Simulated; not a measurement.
# K2S8Ce2Si2, PBE: a self-consistent calculation at fixed positions

Program: an electronic-structure code (development build), plane waves with its own PAW datasets. The cell is a slab in vacuum. It was generated, and needn't be a real material.

## Input

Lengths are in Å, energies in eV and positions fractional. Keys for the starting density, mixing and convergence are left out.

```yaml
crystal:
  lattice:
    - [6.511768, 0.0, 0.0]
    - [-2.667285, -8.427572, 0.0]
    - [0.0, 0.0, 13.807091]
  atoms:
    - { symbol: K, position: [0.691111, 0.922134, 0.272157] }
    - { symbol: K, position: [0.273461, 0.036877, 0.070822] }
    - { symbol: S, position: [0.046905, 0.305672, 0.174826] }
    - { symbol: S, position: [0.977982, 0.715177, 0.375924] }
    - { symbol: S, position: [0.9587, 0.723657, 0.183133] }
    - { symbol: S, position: [0.980794, 0.266744, 0.382552] }
    - { symbol: Ce, position: [0.786203, 0.458761, 0.278797] }
    - { symbol: Ce, position: [0.257658, 0.542221, 0.06517] }
    - { symbol: Si, position: [0.194364, 0.321127, 0.277238] }
    - { symbol: Si, position: [0.785616, 0.696339, 0.057804] }
    - { symbol: S, position: [0.37474, 0.171887, 0.281486] }
    - { symbol: S, position: [0.631621, 0.863487, 0.054606] }
    - { symbol: S, position: [0.334467, 0.571845, 0.290619] }
    - { symbol: S, position: [0.567128, 0.447012, 0.06444] }
kpoints:
  mp_grid: { grid: [3, 2, 1], shift: [0.5, 0.0, 0.0] }
magnetization:
  spin_polarized: false
scf:
  occupations: { method: fermi_dirac }
  lower_state_search: "off"
hamiltonian:
  pseudopotentials: { kind: paw }
  xc: pbe
basis:
  ecutwfc: 420
```

## Result

- Free energy: -24724.1994 eV per cell, -1766.0142 eV per atom (its zero depends on the PAW datasets)
- Energy extrapolated to zero smearing: -24723.9509 eV per cell
- Valence electrons: 98
- k-points at the start of the run: 4
- Spin: not polarised

Electrons near each atom are the smooth valence density's integral over a sphere (radii in Å: K 1.40, S 1.32, Ce 1.40, Si 1.40). The spheres may overlap, only waves up to 11 Å⁻¹ are summed, and the values aren't ionic charges.

| Atom | Electrons |
|---|---|
| K 1 | 7.83 |
| K 2 | 7.81 |
| S 3 | 6.00 |
| S 4 | 5.16 |
| S 5 | 5.55 |
| S 6 | 5.54 |
| Ce 7 | 9.35 |
| Ce 8 | 9.46 |
| Si 9 | 5.51 |
| Si 10 | 4.01 |
| S 11 | 5.48 |
| S 12 | 5.47 |
| S 13 | 5.35 |
| S 14 | 5.51 |

Long-wave Fourier components of the smooth valence density, as its integral over the cell times exp(-iG·r), in electrons:

| h k l | d, Å | Re | Im |
|---|---|---|---|
| 0 0 1 | 13.807 | 22.2 | -67.0 |
| 0 1 0 | 8.428 | -15.9 | 2.34 |
| 0 1 1 | 7.193 | -3.95 | 17.9 |
| 0 1 -1 | 7.193 | -0.74 | -4.62 |
| 0 0 2 | 6.904 | -13.3 | -8.85 |
| 1 0 0 | 6.208 | 5.04 | -1.40 |
| 1 -1 0 | 5.924 | 4.54 | 2.90 |
| 1 0 1 | 5.662 | -7.91 | -14.2 |
| 1 0 -1 | 5.662 | -12.0 | -1.58 |
| 1 -1 1 | 5.444 | 7.21 | -0.34 |
| 1 -1 -1 | 5.444 | 4.31 | 2.77 |
| 0 1 2 | 5.340 | 7.40 | 6.53 |
| 0 1 -2 | 5.340 | -1.01 | 6.18 |
| 1 0 2 | 4.616 | -13.7 | -3.13 |

This state isn't known to be the ground state.
